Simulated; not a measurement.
# CrP2H, r2SCAN: a self-consistent calculation at fixed positions

Program: an electronic-structure code (development build), plane waves with its own PAW datasets. The cell is a known structure type with other elements put in, at an estimated volume. It was generated, and needn't be a real material.

## Input

Lengths are in Å, energies in eV and positions fractional. Keys for the starting density, mixing and convergence are left out.

```yaml
crystal:
  lattice:
    - [3.461183, 0.0, 0.0]
    - [-1.730591, 2.997477, 0.0]
    - [0.0, -1.998314, 5.21013]
  atoms:
    - { symbol: Cr, position: [0.0, 0.0, 0.0] }
    - { symbol: P, position: [0.6, 0.2, 0.8] }
    - { symbol: P, position: [0.4091, 0.8182, 0.2273] }
    - { symbol: H, position: [0.4868, 0.9736, 0.4604] }
kpoints:
  mp_grid: { grid: [6, 6, 4], shift: [0.0, 0.5, 0.0] }
magnetization:
  spin_polarized: false
scf:
  occupations: { method: fermi_dirac }
  lower_state_search: "off"
hamiltonian:
  pseudopotentials: { kind: paw }
  xc: r2scan
basis:
  ecutwfc: 500
```

## Result

- Free energy: -4914.9916 eV per cell, -1228.7479 eV per atom (its zero depends on the PAW datasets)
- Energy extrapolated to zero smearing: -4914.9324 eV per cell
- Valence electrons: 25
- k-points at the start of the run: 45
- Spin: not polarised

Electrons near each atom are the smooth valence density's integral over a sphere (radii in Å: Cr 1.40, P 1.39, H 0.66). The spheres may overlap, only waves up to 11 Å⁻¹ are summed, and the values aren't ionic charges.

| Atom | Electrons |
|---|---|
| Cr 1 | 14.13 |
| P 2 | 4.81 |
| P 3 | 5.14 |
| H 4 | 0.96 |

Long-wave Fourier components of the smooth valence density, as its integral over the cell times exp(-iG·r), in electrons:

| h k l | d, Å | Re | Im |
|---|---|---|---|
| 0 0 1 | 5.210 | 12.9 | -0.36 |
| 1 0 0 | 2.944 | 5.92 | 0.01 |
| 0 1 -1 | 2.944 | 5.92 | -0.01 |
| 1 -1 0 | 2.944 | 5.92 | -0.01 |
| 0 1 0 | 2.799 | 10.6 | 0.04 |
| 1 0 -1 | 2.799 | 10.6 | -0.04 |
| 1 -1 1 | 2.799 | 10.6 | 0.04 |
| 0 0 2 | 2.605 | 6.69 | 0.69 |
| 1 0 1 | 2.378 | 6.98 | 0.39 |
| 1 -1 -1 | 2.378 | 6.98 | -0.39 |
| 0 1 -2 | 2.378 | 6.98 | -0.39 |
| 0 1 1 | 2.164 | 7.73 | -0.45 |
| 1 0 -2 | 2.164 | 7.73 | 0.45 |
| 1 -1 2 | 2.164 | 7.73 | -0.45 |

This state isn't known to be the ground state.
